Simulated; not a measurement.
# Cu2Si2Sr, PBE +U with spin-orbit coupling: a self-consistent calculation at fixed positions

Program: an electronic-structure code (development build), plane waves with its own PAW datasets. The cell is strained, with displaced atoms. It was generated, and needn't be a real material.

## Input

Lengths are in Å, energies in eV and positions fractional. Keys for the starting density, mixing and convergence are left out.

```yaml
crystal:
  lattice:
    - [0.001913, 4.074444, -0.002689]
    - [4.087847, 0.001913, 0.011193]
    - [2.031555, 2.04138, -4.862698]
  atoms:
    - { symbol: Cu, position: [0.748612, 0.246197, 0.554463], spin: 1, spin_axis: [0.35947, 0.36121, -0.86041] }
    - { symbol: Cu, position: [0.220587, 0.783414, 0.514986], spin: 1, spin_axis: [0.35947, 0.36121, -0.86041] }
    - { symbol: Si, position: [0.3816, 0.421744, 0.255518] }
    - { symbol: Si, position: [0.564517, 0.674226, 0.759935] }
    - { symbol: Sr, position: [0.067136, 0.984581, 0.005098] }
kpoints:
  mp_grid: { grid: [5, 5, 4], shift: [0.0, 0.5, 0.0] }
magnetization:
  noncollinear: true
  spin_orbit: true
scf:
  occupations: { method: gaussian, width: 0.1857 }
hamiltonian:
  pseudopotentials: { kind: paw_fr }
  xc: pbe
  hubbard:
    projectors: all-electron-ortho-atomic
    sites: [{ species: Cu, l: d, u_eff: 5.51 }]
basis:
  ecutwfc: 420
```

## Result

- Free energy: -18066.7999 eV per cell, -3613.3600 eV per atom (its zero depends on the PAW datasets)
- Energy extrapolated to zero smearing: -18066.7898 eV per cell
- Valence electrons: 56
- k-points at the start of the run: 100
- Spin: spinor wavefunctions, with every site's spin moment under 0.01 μB

Electrons near each atom are the smooth valence density's integral over a sphere (radii in Å: Cu 1.40, Si 1.40, Sr 1.40). The spheres may overlap, only waves up to 11 Å⁻¹ are summed, and the values aren't ionic charges.

| Atom | Electrons |
|---|---|
| Cu 1 | 18.90 |
| Cu 2 | 18.90 |
| Si 3 | 3.46 |
| Si 4 | 3.76 |
| Sr 5 | 8.28 |

Eigenvalues of the Hubbard occupation matrices (spin and orbital together):

- Cu 1 3d: 0.97 0.97 0.97 0.97 0.98 0.98 0.99 0.99 0.99 0.99
- Cu 2 3d: 0.97 0.97 0.97 0.97 0.98 0.98 0.99 0.99 0.99 0.99

Long-wave Fourier components of the smooth valence density, as its integral over the cell times exp(-iG·r), in electrons:

| h k l | d, Å | Re | Im |
|---|---|---|---|
| 0 0 1 | 4.867 | -25.7 | 7.11 |
| 0 1 0 | 3.776 | 7.19 | 1.02 |
| 0 1 1 | 3.762 | 3.66 | 1.22 |
| 1 0 1 | 3.760 | -3.34 | -2.05 |
| 1 0 0 | 3.757 | 5.18 | -2.68 |
| 1 1 1 | 2.887 | -21.9 | 4.21 |
| 1 -1 0 | 2.884 | -22.1 | -6.54 |
| 0 1 -1 | 2.548 | -1.93 | -0.54 |
| 1 0 2 | 2.540 | 12.5 | -4.59 |
| 1 0 -1 | 2.537 | 4.88 | -0.93 |
| 0 1 2 | 2.535 | 1.32 | 1.56 |
| 1 -1 1 | 2.487 | 27.9 | -2.65 |
| 1 1 0 | 2.486 | 30.0 | -1.06 |
| 1 1 2 | 2.480 | 26.5 | -12.1 |

This state isn't known to be the ground state.
